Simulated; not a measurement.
# S, PBE: a self-consistent calculation at fixed positions

Program: an electronic-structure code (development build), plane waves with its own PAW datasets. The system is an isolated atom, molecule or cluster in a periodic box.

## Input

Lengths are in Å, energies in eV and positions fractional. Keys for the starting density, mixing and convergence are left out.

```yaml
crystal:
  lattice:
    - [7.817647, 0.0, 0.0]
    - [0.0, 5.676596, 0.0]
    - [0.0, 0.0, 8.730381]
  atoms:
    - { symbol: S, position: [0.673011, 0.734332, 0.550422] }
kpoints:
  mp_grid: { grid: [1, 1, 1], shift: [0.0, 0.0, 0.0] }
magnetization:
  spin_polarized: false
scf:
  occupations: { method: fermi_dirac }
  lower_state_search: "off"
hamiltonian:
  pseudopotentials: { kind: paw }
  xc: pbe
basis:
  ecutwfc: 420
```

## Result

- Free energy: -898.3008 eV per cell, -898.3008 eV per atom (its zero depends on the PAW datasets)
- Energy extrapolated to zero smearing: -898.1101 eV per cell
- Valence electrons: 6
- k-points at the start of the run: 1
- Spin: not polarised

Electrons near each atom are the smooth valence density's integral over a sphere (radii in Å: S 1.32). The spheres may overlap, only waves up to 11 Å⁻¹ are summed, and the values aren't ionic charges.

| Atom | Electrons |
|---|---|
| S 1 | 4.70 |

Long-wave Fourier components of the smooth valence density, as its integral over the cell times exp(-iG·r), in electrons:

| h k l | d, Å | Re | Im |
|---|---|---|---|
| 0 0 1 | 8.730 | -5.11 | 1.67 |
| 1 0 0 | 7.818 | -2.43 | 4.63 |
| 1 0 1 | 5.824 | 0.78 | -4.63 |
| 1 0 -1 | 5.824 | 3.37 | -3.27 |
| 0 1 0 | 5.677 | -0.46 | 4.65 |
| 0 1 1 | 4.759 | -0.91 | -4.11 |
| 0 1 -1 | 4.759 | 1.70 | -3.85 |
| 1 1 0 | 4.593 | -3.42 | -2.25 |
| 1 -1 0 | 4.593 | 3.80 | 1.54 |
| 0 0 2 | 4.365 | 3.15 | -2.31 |
| 1 1 1 | 4.065 | 3.56 | 0.97 |
| 1 1 -1 | 4.065 | 2.30 | 2.89 |
| 1 -1 1 | 4.065 | -3.68 | -0.25 |
| 1 -1 -1 | 4.065 | -2.82 | -2.38 |

This state isn't known to be the ground state.
